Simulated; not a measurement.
# Se6PdTa2, PBE: a self-consistent calculation at fixed positions

Program: an electronic-structure code (development build), plane waves with its own PAW datasets. The cell is a known structure type with other elements put in, then strained and with its atoms displaced. It was generated, and needn't be a real material.

## Input

Lengths are in Å, energies in eV and positions fractional. Keys for the starting density, mixing and convergence are left out.

```yaml
crystal:
  lattice:
    - [0.015613, 3.477448, 0.029164]
    - [6.216406, -1.710601, 0.004672]
    - [-1.682419, 1.651123, -9.420596]
  atoms:
    - { symbol: Se, position: [0.991138, 0.820059, 0.759656] }
    - { symbol: Se, position: [0.011521, 0.209748, 0.238399] }
    - { symbol: Pd, position: [0.952247, 0.007277, 0.000535] }
    - { symbol: Se, position: [0.692672, 0.690821, 0.136929] }
    - { symbol: Se, position: [0.181132, 0.331146, 0.868323] }
    - { symbol: Ta, position: [0.307983, 0.934432, 0.308308] }
    - { symbol: Ta, position: [0.733415, 0.084661, 0.715141] }
    - { symbol: Se, position: [0.310247, 0.209168, 0.534231] }
    - { symbol: Se, position: [0.624245, 0.77659, 0.454829] }
kpoints:
  mp_grid: { grid: [5, 3, 2], shift: [0.5, 0.0, 0.0] }
magnetization:
  spin_polarized: false
scf:
  occupations: { method: fermi_dirac }
  lower_state_search: "off"
hamiltonian:
  pseudopotentials: { kind: paw }
  xc: pbe
basis:
  ecutwfc: 420
```

## Result

- Free energy: -59656.1638 eV per cell, -6628.4626 eV per atom (its zero depends on the PAW datasets)
- Energy extrapolated to zero smearing: -59656.1359 eV per cell
- Valence electrons: 140
- k-points at the start of the run: 16
- Spin: not polarised

Electrons near each atom are the smooth valence density's integral over a sphere (radii in Å: Se 1.40, Pd 1.40, Ta 1.40). The spheres may overlap, only waves up to 11 Å⁻¹ are summed, and the values aren't ionic charges.

| Atom | Electrons |
|---|---|
| Se 1 | 15.38 |
| Se 2 | 15.17 |
| Pd 3 | 17.40 |
| Se 4 | 15.05 |
| Se 5 | 15.15 |
| Ta 6 | 11.35 |
| Ta 7 | 11.42 |
| Se 8 | 15.20 |
| Se 9 | 15.18 |

Long-wave Fourier components of the smooth valence density, as its integral over the cell times exp(-iG·r), in electrons:

| h k l | d, Å | Re | Im |
|---|---|---|---|
| 0 0 1 | 9.429 | 2.99 | -0.90 |
| 0 1 0 | 6.123 | 38.6 | -1.68 |
| 0 1 -1 | 5.616 | -11.3 | -2.28 |
| 0 1 1 | 4.760 | 5.23 | 0.15 |
| 0 0 2 | 4.715 | -6.96 | 3.63 |
| 0 1 -2 | 4.109 | -4.82 | -0.34 |
| 0 1 2 | 3.449 | 2.84 | 0.30 |
| 1 0 0 | 3.336 | 20.0 | 1.72 |
| 1 -1 1 | 3.307 | 19.3 | 7.59 |
| 1 -1 0 | 3.270 | 45.5 | 17.4 |
| 1 0 1 | 3.262 | 32.6 | 16.7 |
| 0 0 3 | 3.143 | -16.7 | -3.31 |
| 0 2 -1 | 3.079 | 32.4 | -2.42 |
| 0 2 0 | 3.062 | -30.9 | 1.29 |

This state isn't known to be the ground state.
